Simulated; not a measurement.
# Ba3MgV2O9, r2SCAN: a self-consistent calculation at fixed positions

Program: an electronic-structure code (development build), plane waves with its own PAW datasets. The cell is a known structure type with other elements put in, at an estimated volume. It was generated, and needn't be a real material.

## Input

Lengths are in Å, energies in eV and positions fractional. Keys for the starting density, mixing and convergence are left out.

```yaml
crystal:
  lattice:
    - [5.686092, 0.0, 0.0]
    - [-2.843041, 4.924299, 0.0]
    - [0.0, 0.0, 6.98594]
  atoms:
    - { symbol: Ba, position: [0.33333, 0.66667, 0.665] }
    - { symbol: Ba, position: [0.66667, 0.33333, 0.335] }
    - { symbol: Ba, position: [0.0, 0.0, 0.0] }
    - { symbol: Mg, position: [0.0, 0.0, 0.5] }
    - { symbol: V, position: [0.33333, 0.66667, 0.1776] }
    - { symbol: V, position: [0.66667, 0.33333, 0.8224] }
    - { symbol: O, position: [0.5, 0.0, 0.0] }
    - { symbol: O, position: [0.0, 0.5, 0.0] }
    - { symbol: O, position: [0.5, 0.5, 0.0] }
    - { symbol: O, position: [0.17082, 0.34164, 0.32515] }
    - { symbol: O, position: [0.65836, 0.82918, 0.32515] }
    - { symbol: O, position: [0.17082, 0.82918, 0.32515] }
    - { symbol: O, position: [0.34164, 0.17082, 0.67485] }
    - { symbol: O, position: [0.82918, 0.65836, 0.67485] }
    - { symbol: O, position: [0.82918, 0.17082, 0.67485] }
kpoints:
  mp_grid: { grid: [4, 4, 3], shift: [0.0, 0.0, 0.5] }
magnetization:
  spin_polarized: false
scf:
  occupations: { method: fermi_dirac }
  lower_state_search: "off"
hamiltonian:
  pseudopotentials: { kind: paw }
  xc: r2scan
basis:
  ecutwfc: 500
```

## Result

- Free energy: -30791.4810 eV per cell, -2052.7654 eV per atom (its zero depends on the PAW datasets)
- Energy extrapolated to zero smearing: -30791.4803 eV per cell
- Valence electrons: 120
- k-points at the start of the run: 9
- Spin: not polarised

Electrons near each atom are the smooth valence density's integral over a sphere (radii in Å: Ba 1.40, Mg 1.40, V 1.40, O 0.95). The spheres may overlap, only waves up to 11 Å⁻¹ are summed, and the values aren't ionic charges.

| Atom | Electrons |
|---|---|
| Ba 1 | 7.40 |
| Ba 2 | 7.40 |
| Ba 3 | 7.41 |
| Mg 4 | 9.64 |
| V 5 | 12.94 |
| V 6 | 12.94 |
| O 7 | 5.67 |
| O 8 | 5.67 |
| O 9 | 5.67 |
| O 10 | 5.70 |
| O 11 | 5.70 |
| O 12 | 5.70 |
| O 13 | 5.70 |
| O 14 | 5.70 |
| O 15 | 5.70 |

Long-wave Fourier components of the smooth valence density, as its integral over the cell times exp(-iG·r), in electrons:

| h k l | d, Å | Re | Im |
|---|---|---|---|
| 0 0 1 | 6.986 | 2.53 | 0.00 |
| 0 1 0 | 4.924 | -3.03 | 0.00 |
| 1 0 0 | 4.924 | -3.03 | 0.00 |
| 1 -1 0 | 4.924 | -3.03 | 0.00 |
| 0 1 1 | 4.025 | 4.31 | 0.00 |
| 0 1 -1 | 4.025 | -26.9 | 0.00 |
| 1 0 1 | 4.025 | -26.9 | 0.00 |
| 1 0 -1 | 4.025 | 4.31 | 0.00 |
| 1 -1 1 | 4.025 | 4.31 | 0.00 |
| 1 -1 -1 | 4.025 | -26.9 | 0.00 |
| 0 0 2 | 3.493 | -5.85 | 0.00 |
| 0 1 2 | 2.849 | 18.6 | 0.00 |
| 0 1 -2 | 2.849 | 1.09 | 0.00 |
| 1 0 2 | 2.849 | 1.09 | 0.00 |

This state isn't known to be the ground state.
